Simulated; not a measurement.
# Sm2Cl6, r2SCAN: a self-consistent calculation at fixed positions

Program: an electronic-structure code (development build), plane waves with its own PAW datasets. The cell is a known structure type with other elements put in, then strained and with its atoms displaced. It was generated, and needn't be a real material.

## Input

Lengths are in Å, energies in eV and positions fractional. Keys for the starting density, mixing and convergence are left out.

```yaml
crystal:
  lattice:
    - [3.330597, 5.921377, -0.044535]
    - [3.348838, -5.931943, 0.12674]
    - [2.136553, 0.082612, -5.920212]
  atoms:
    - { symbol: Sm, position: [0.156991, 0.826648, 0.011136] }
    - { symbol: Sm, position: [0.840445, 0.173879, 0.001841] }
    - { symbol: Cl, position: [0.218309, 0.216202, 0.748347] }
    - { symbol: Cl, position: [0.791862, 0.794544, 0.238471] }
    - { symbol: Cl, position: [0.411885, 0.063885, 0.252239] }
    - { symbol: Cl, position: [0.930235, 0.58466, 0.761523] }
    - { symbol: Cl, position: [0.580797, 0.935484, 0.748362] }
    - { symbol: Cl, position: [0.068488, 0.422173, 0.246229] }
kpoints:
  mp_grid: { grid: [3, 3, 3], shift: [0.5, 0.5, 0.5] }
magnetization:
  spin_polarized: false
scf:
  occupations: { method: fermi_dirac }
  lower_state_search: standard
hamiltonian:
  pseudopotentials: { kind: paw }
  xc: r2scan
basis:
  ecutwfc: 500
```

## Result

- Free energy: -23026.5870 eV per cell, -2878.3234 eV per atom (its zero depends on the PAW datasets)
- Energy extrapolated to zero smearing: -23026.3253 eV per cell
- Valence electrons: 74
- k-points at the start of the run: 14
- Spin: not polarised

Electrons near each atom are the smooth valence density's integral over a sphere (radii in Å: Sm 1.40, Cl 1.28). The spheres may overlap, only waves up to 11 Å⁻¹ are summed, and the values aren't ionic charges.

| Atom | Electrons |
|---|---|
| Sm 1 | 13.73 |
| Sm 2 | 13.68 |
| Cl 3 | 6.26 |
| Cl 4 | 6.31 |
| Cl 5 | 6.28 |
| Cl 6 | 6.28 |
| Cl 7 | 6.26 |
| Cl 8 | 6.29 |

Long-wave Fourier components of the smooth valence density, as its integral over the cell times exp(-iG·r), in electrons:

| h k l | d, Å | Re | Im |
|---|---|---|---|
| 0 0 1 | 5.944 | 26.9 | -1.00 |
| 1 -1 0 | 5.925 | -14.9 | -0.43 |
| 0 1 0 | 5.599 | 15.1 | 0.12 |
| 1 0 0 | 5.541 | 16.9 | -0.18 |
| 1 0 1 | 4.847 | 13.6 | -0.35 |
| 0 1 1 | 4.793 | 12.0 | -0.13 |
| 1 -1 1 | 4.258 | -11.3 | 0.24 |
| 1 -1 -1 | 4.137 | -10.3 | -0.77 |
| 0 1 -1 | 3.607 | 7.62 | 1.00 |
| 1 0 -1 | 3.554 | 11.5 | 1.39 |
| 1 -2 0 | 3.367 | -17.8 | -0.12 |
| 2 -1 0 | 3.329 | -17.7 | -0.40 |
| 1 1 1 | 3.266 | 19.9 | -0.70 |
| 2 -1 1 | 3.185 | 4.29 | 0.86 |

This state isn't known to be the ground state.
